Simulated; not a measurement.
# Ge4Ba4Pt4, r2SCAN: a self-consistent calculation at fixed positions

Program: an electronic-structure code (development build), plane waves with its own PAW datasets. The cell matches entry 1527354 of the Crystallography Open Database, at 0.982 times its volume per atom.

## Input

Lengths are in Å, energies in eV and positions fractional. Keys for the starting density, mixing and convergence are left out.

```yaml
crystal:
  lattice:
    - [6.70604, 0.0, 0.0]
    - [0.0, 6.70604, 0.0]
    - [0.0, 0.0, 6.70604]
  atoms:
    - { symbol: Ge, position: [0.844, 0.844, 0.844] }
    - { symbol: Ge, position: [0.656, 0.156, 0.344] }
    - { symbol: Ge, position: [0.344, 0.656, 0.156] }
    - { symbol: Ge, position: [0.156, 0.344, 0.656] }
    - { symbol: Ba, position: [0.138, 0.138, 0.138] }
    - { symbol: Ba, position: [0.362, 0.862, 0.638] }
    - { symbol: Ba, position: [0.638, 0.362, 0.862] }
    - { symbol: Ba, position: [0.862, 0.638, 0.362] }
    - { symbol: Pt, position: [0.41, 0.41, 0.41] }
    - { symbol: Pt, position: [0.09, 0.59, 0.91] }
    - { symbol: Pt, position: [0.91, 0.09, 0.59] }
    - { symbol: Pt, position: [0.59, 0.91, 0.09] }
kpoints:
  mp_grid: { grid: [3, 3, 3], shift: [0.0, 0.0, 0.0] }
magnetization:
  spin_polarized: false
scf:
  occupations: { method: fermi_dirac }
  lower_state_search: "off"
hamiltonian:
  pseudopotentials: { kind: paw }
  xc: r2scan
basis:
  ecutwfc: 500
```

## Result

- Free energy: -91228.7705 eV per cell, -7602.3975 eV per atom (its zero depends on the PAW datasets)
- Energy extrapolated to zero smearing: -91228.7212 eV per cell
- Valence electrons: 168
- k-points at the start of the run: 4
- Spin: not polarised

Electrons near each atom are the smooth valence density's integral over a sphere (radii in Å: Ge 1.40, Ba 1.40, Pt 1.40). The spheres may overlap, only waves up to 11 Å⁻¹ are summed, and the values aren't ionic charges.

| Atom | Electrons |
|---|---|
| Ge 1 | 13.29 |
| Ge 2 | 13.29 |
| Ge 3 | 13.29 |
| Ge 4 | 13.29 |
| Ba 5 | 7.38 |
| Ba 6 | 7.38 |
| Ba 7 | 7.38 |
| Ba 8 | 7.38 |
| Pt 9 | 17.21 |
| Pt 10 | 17.21 |
| Pt 11 | 17.21 |
| Pt 12 | 17.21 |

Long-wave Fourier components of the smooth valence density, as its integral over the cell times exp(-iG·r), in electrons:

| h k l | d, Å | Re | Im |
|---|---|---|---|
| 0 1 1 | 4.742 | 0.00 | 36.3 |
| 0 1 -1 | 4.742 | 0.00 | 36.3 |
| 1 0 1 | 4.742 | 0.00 | 36.3 |
| 1 0 -1 | 4.742 | 0.00 | -36.3 |
| 1 1 0 | 4.742 | 0.00 | 36.3 |
| 1 -1 0 | 4.742 | 0.00 | 36.3 |
| 1 1 1 | 3.872 | -18.8 | -8.23 |
| 1 1 -1 | 3.872 | -18.8 | 8.23 |
| 1 -1 1 | 3.872 | -18.8 | 8.23 |
| 1 -1 -1 | 3.872 | -18.8 | -8.23 |
| 0 0 2 | 3.353 | 2.14 | 0.00 |
| 0 2 0 | 3.353 | 2.14 | 0.00 |
| 2 0 0 | 3.353 | 2.14 | 0.00 |
| 0 1 2 | 2.999 | 0.00 | -22.1 |

This state isn't known to be the ground state.
